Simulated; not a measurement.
# Hg, r2SCAN: a self-consistent calculation at fixed positions

Program: an electronic-structure code (development build), plane waves with its own PAW datasets. The cell is a known structure type with other elements put in, then strained and with its atoms displaced. It was generated, and needn't be a real material.

## Input

Lengths are in Å, energies in eV and positions fractional. Keys for the starting density, mixing and convergence are left out.

```yaml
crystal:
  lattice:
    - [-0.030197, 2.332088, 2.286921]
    - [2.290276, -0.075221, 2.331945]
    - [2.236073, 2.322909, -0.021019]
  atoms:
    - { symbol: Hg, position: [0.032361, 0.999078, 0.023952] }
kpoints:
  mp_grid: { grid: [7, 7, 7], shift: [0.5, 0.5, 0.0] }
magnetization:
  spin_polarized: false
scf:
  occupations: { method: fermi_dirac, width: 0.0258 }
  lower_state_search: "off"
hamiltonian:
  pseudopotentials: { kind: paw }
  xc: r2scan
basis:
  ecutwfc: 500
```

## Result

- Free energy: -13827.7990 eV per cell, -13827.7990 eV per atom (its zero depends on the PAW datasets)
- Energy extrapolated to zero smearing: -13827.7987 eV per cell
- Valence electrons: 20
- k-points at the start of the run: 172
- Spin: not polarised

Electrons near each atom are the smooth valence density's integral over a sphere (radii in Å: Hg 1.40). The spheres may overlap, only waves up to 11 Å⁻¹ are summed, and the values aren't ionic charges.

| Atom | Electrons |
|---|---|
| Hg 1 | 18.54 |

Long-wave Fourier components of the smooth valence density, as its integral over the cell times exp(-iG·r), in electrons:

| h k l | d, Å | Re | Im |
|---|---|---|---|
| 0 1 0 | 2.746 | 11.6 | 0.07 |
| 1 0 0 | 2.677 | 11.1 | -2.28 |
| 0 0 1 | 2.661 | 11.1 | -1.68 |
| 1 1 1 | 2.631 | 10.4 | -3.78 |
| 1 0 1 | 2.363 | 9.23 | -3.41 |
| 1 1 0 | 2.319 | 9.42 | -1.89 |
| 0 1 1 | 2.277 | 9.29 | -1.35 |
| 0 1 -1 | 1.679 | 5.57 | 0.88 |
| 1 -1 0 | 1.670 | 5.45 | -1.16 |
| 1 2 1 | 1.633 | 5.00 | -1.78 |
| 2 1 1 | 1.633 | 4.52 | -2.78 |
| 1 0 -1 | 1.617 | 5.19 | -0.27 |
| 1 1 2 | 1.611 | 4.52 | -2.46 |
| 1 -1 1 | 1.445 | 3.63 | -1.37 |

This state isn't known to be the ground state.
